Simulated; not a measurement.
# Na3In2Hg6, PBE with spin-orbit coupling: a self-consistent calculation at fixed positions

Program: an electronic-structure code (development build), plane waves with its own PAW datasets. The cell is a known structure type with other elements put in, at an estimated volume. It was generated, and needn't be a real material.

## Input

Lengths are in Å, energies in eV and positions fractional. Keys for the starting density, mixing and convergence are left out.

```yaml
crystal:
  lattice:
    - [0.0, 4.623246, 0.0]
    - [4.623246, 0.0, 0.0]
    - [2.311623, 2.311623, -11.983292]
  atoms:
    - { symbol: Na, position: [0.5, 0.5, 0.0] }
    - { symbol: Na, position: [0.3167, 0.3167, 0.3666] }
    - { symbol: Na, position: [0.6833, 0.6833, 0.6334] }
    - { symbol: In, position: [0.1019, 0.1019, 0.7962] }
    - { symbol: In, position: [0.8981, 0.8981, 0.2038] }
    - { symbol: Hg, position: [0.584, 0.084, 0.832] }
    - { symbol: Hg, position: [0.084, 0.584, 0.832] }
    - { symbol: Hg, position: [0.416, 0.916, 0.168] }
    - { symbol: Hg, position: [0.916, 0.416, 0.168] }
    - { symbol: Hg, position: [0.2, 0.2, 0.6] }
    - { symbol: Hg, position: [0.8, 0.8, 0.4] }
kpoints:
  mp_grid: { grid: [4, 4, 2], shift: [0.0, 0.0, 0.0] }
magnetization:
  noncollinear: true
  spin_orbit: true
scf:
  occupations: { method: fermi_dirac }
hamiltonian:
  pseudopotentials: { kind: paw_fr }
  xc: pbe
basis:
  ecutwfc: 420
```

## Result

- Free energy: -98773.9450 eV per cell, -8979.4495 eV per atom (its zero depends on the PAW datasets)
- Energy extrapolated to zero smearing: -98773.8831 eV per cell
- Valence electrons: 173
- k-points at the start of the run: 14
- Spin: spinor wavefunctions, with every site's spin moment under 0.01 μB

Electrons near each atom are the smooth valence density's integral over a sphere (radii in Å: Na 1.40, In 1.40, Hg 1.40). The spheres may overlap, only waves up to 11 Å⁻¹ are summed, and the values aren't ionic charges.

| Atom | Electrons |
|---|---|
| Na 1 | 8.36 |
| Na 2 | 8.30 |
| Na 3 | 8.30 |
| In 4 | 12.64 |
| In 5 | 12.64 |
| Hg 6 | 18.98 |
| Hg 7 | 18.98 |
| Hg 8 | 18.98 |
| Hg 9 | 18.98 |
| Hg 10 | 18.74 |
| Hg 11 | 18.74 |

Long-wave Fourier components of the smooth valence density, as its integral over the cell times exp(-iG·r), in electrons:

| h k l | d, Å | Re | Im |
|---|---|---|---|
| 0 0 1 | 11.983 | 11.0 | 0.00 |
| 0 0 2 | 5.992 | -37.3 | 0.00 |
| 0 1 0 | 4.540 | 12.1 | 0.00 |
| 1 0 0 | 4.540 | 12.1 | 0.00 |
| 0 1 1 | 4.540 | 12.1 | 0.00 |
| 1 0 1 | 4.540 | 12.1 | 0.00 |
| 0 1 2 | 4.002 | -24.3 | 0.00 |
| 0 1 -1 | 4.002 | -24.3 | 0.00 |
| 1 0 2 | 4.002 | -24.3 | 0.00 |
| 1 0 -1 | 4.002 | -24.3 | 0.00 |
| 0 0 3 | 3.994 | -46.2 | 0.00 |
| 0 1 3 | 3.328 | -8.19 | 0.00 |
| 0 1 -2 | 3.328 | -8.19 | 0.00 |
| 1 0 3 | 3.328 | -8.19 | 0.00 |

This state isn't known to be the ground state.
